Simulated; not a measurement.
# LiNiSb2, a composed functional: a self-consistent calculation at fixed positions

Program: an electronic-structure code (development build), plane waves with its own PAW datasets. The cell is a known structure type with other elements put in, at an estimated volume. It was generated, and needn't be a real material.

## Input

Lengths are in Å, energies in eV and positions fractional. Keys for the starting density, mixing and convergence are left out.

```yaml
crystal:
  lattice:
    - [3.99094102, 0.0, 0.0]
    - [-1.99547051, 3.45625718, 0.0]
    - [0.0, 0.0, 5.06202254]
  atoms:
    - { symbol: Li, position: [0.0, 0.0, 0.0] }
    - { symbol: Ni, position: [0.0, 0.0, 0.5], spin: 2.0 }
    - { symbol: Sb, position: [0.33333, 0.66667, 0.2703] }
    - { symbol: Sb, position: [0.66667, 0.33333, 0.7297] }
kpoints:
  mp_grid: { grid: [5, 5, 4], shift: [0, 0, 0] }
magnetization:
  spin_polarized: true
scf:
  occupations: { method: fermi_dirac, width: 0.016 }
hamiltonian:
  pseudopotentials: { kind: paw }
  xc: { exchange: pbesol, correlation: pbesol, exx: { coeff: 0.378 } }
basis:
  ecutwfc: 420
```

## Result

- Free energy: -18914.4787 eV per cell, -4728.6197 eV per atom (its zero depends on the PAW datasets)
- Energy extrapolated to zero smearing: -18914.4787 eV per cell
- Valence electrons: 51
- k-points at the start of the run: 17
- Spin: collinear
- Total spin moment of the cell: about 0.0 μB

Electrons near each atom are the smooth valence density's integral over a sphere (radii in Å: Li 1.40, Ni 1.38, Sb 1.40). The spheres may overlap, only waves up to 11 Å⁻¹ are summed, and the values aren't ionic charges. The spin moments are the program's own, from other spheres that don't overlap.

| Atom | Electrons | Spin moment, μB |
|---|---|---|
| Li 1 | 3.22 | 0.00 |
| Ni 2 | 18.02 | 0.02 |
| Sb 3 | 13.20 | 0.00 |
| Sb 4 | 13.20 | 0.00 |

Long-wave Fourier components of the smooth valence density, as its integral over the cell times exp(-iG·r), in electrons:

| h k l | d, Å | Re | Im |
|---|---|---|---|
| 0 0 1 | 5.062 | -16.9 | 0.00 |
| 0 1 0 | 3.456 | 6.77 | 0.00 |
| 1 0 0 | 3.456 | 6.77 | 0.00 |
| 1 -1 0 | 3.456 | 6.77 | 0.00 |
| 0 1 1 | 2.854 | 4.07 | 0.00 |
| 0 1 -1 | 2.854 | -25.0 | 0.00 |
| 1 0 1 | 2.854 | -25.0 | 0.00 |
| 1 0 -1 | 2.854 | 4.07 | 0.00 |
| 1 -1 1 | 2.854 | 4.07 | 0.00 |
| 1 -1 -1 | 2.854 | -25.0 | 0.00 |
| 0 0 2 | 2.531 | -0.61 | 0.00 |
| 0 1 2 | 2.042 | 15.4 | 0.00 |
| 0 1 -2 | 2.042 | 20.5 | 0.00 |
| 1 0 2 | 2.042 | 20.5 | 0.00 |

This state isn't known to be the ground state.
